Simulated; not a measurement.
# Cu2Al2S4, r2SCAN: a self-consistent calculation at fixed positions

Program: an electronic-structure code (development build), plane waves with its own PAW datasets. The cell matches entry 9009930 of the Crystallography Open Database, at 0.982 times its volume per atom.

## Input

Lengths are in Å, energies in eV and positions fractional. Keys for the starting density, mixing and convergence are left out.

```yaml
crystal:
  lattice:
    - [-2.65104134, 2.65104134, 5.19114215]
    - [2.65104134, -2.65104134, 5.19114215]
    - [2.65104134, 2.65104134, -5.19114215]
  atoms:
    - { symbol: Cu, position: [0.0, 0.0, 0.0] }
    - { symbol: Cu, position: [0.75, 0.25, 0.5] }
    - { symbol: Al, position: [0.5, 0.5, 0.0] }
    - { symbol: Al, position: [0.25, 0.75, 0.5] }
    - { symbol: S, position: [0.375, 0.393, 0.518] }
    - { symbol: S, position: [0.607, 0.125, 0.982] }
    - { symbol: S, position: [0.875, 0.857, 0.482] }
    - { symbol: S, position: [0.143, 0.625, 0.018] }
kpoints:
  mp_grid: { grid: [4, 4, 5], shift: [0.0, 0.0, 0.5] }
magnetization:
  spin_polarized: true
scf:
  occupations: { method: gaussian, width: 0.0136 }
hamiltonian:
  pseudopotentials: { kind: paw }
  xc: r2scan
basis:
  ecutwfc: 500
```

## Result

- Free energy: -17974.2388 eV per cell, -2246.7798 eV per atom (its zero depends on the PAW datasets)
- Energy extrapolated to zero smearing: -17974.2388 eV per cell
- Valence electrons: 68
- k-points at the start of the run: 27
- Spin: collinear, with every site's spin moment under 0.01 μB

Electrons near each atom are the smooth valence density's integral over a sphere (radii in Å: Cu 1.40, Al 1.40, S 1.32). The spheres may overlap, only waves up to 11 Å⁻¹ are summed, and the values aren't ionic charges.

| Atom | Electrons |
|---|---|
| Cu 1 | 18.71 |
| Cu 2 | 18.71 |
| Al 3 | 2.63 |
| Al 4 | 2.63 |
| S 5 | 5.61 |
| S 6 | 5.61 |
| S 7 | 5.61 |
| S 8 | 5.61 |

Long-wave Fourier components of the smooth valence density, as its integral over the cell times exp(-iG·r), in electrons:

| h k l | d, Å | Re | Im |
|---|---|---|---|
| 0 1 0 | 4.722 | 14.8 | -14.8 |
| 0 1 -1 | 4.722 | 14.8 | 14.8 |
| 1 0 0 | 4.722 | 14.8 | 14.8 |
| 1 0 -1 | 4.722 | 14.8 | -14.8 |
| 0 2 -1 | 3.039 | 30.3 | -10.8 |
| 1 1 0 | 3.039 | 30.3 | 10.8 |
| 1 1 -2 | 3.039 | 30.3 | 10.8 |
| 2 0 -1 | 3.039 | 30.3 | -10.8 |
| 1 2 -2 | 2.898 | 14.5 | -14.5 |
| 1 2 -1 | 2.898 | 14.5 | 14.5 |
| 2 1 -2 | 2.898 | 14.5 | 14.5 |
| 2 1 -1 | 2.898 | 14.5 | -14.5 |
| 1 -1 1 | 2.651 | 19.8 | 0.00 |
| 1 -1 -1 | 2.651 | 19.8 | 0.00 |

This state isn't known to be the ground state.
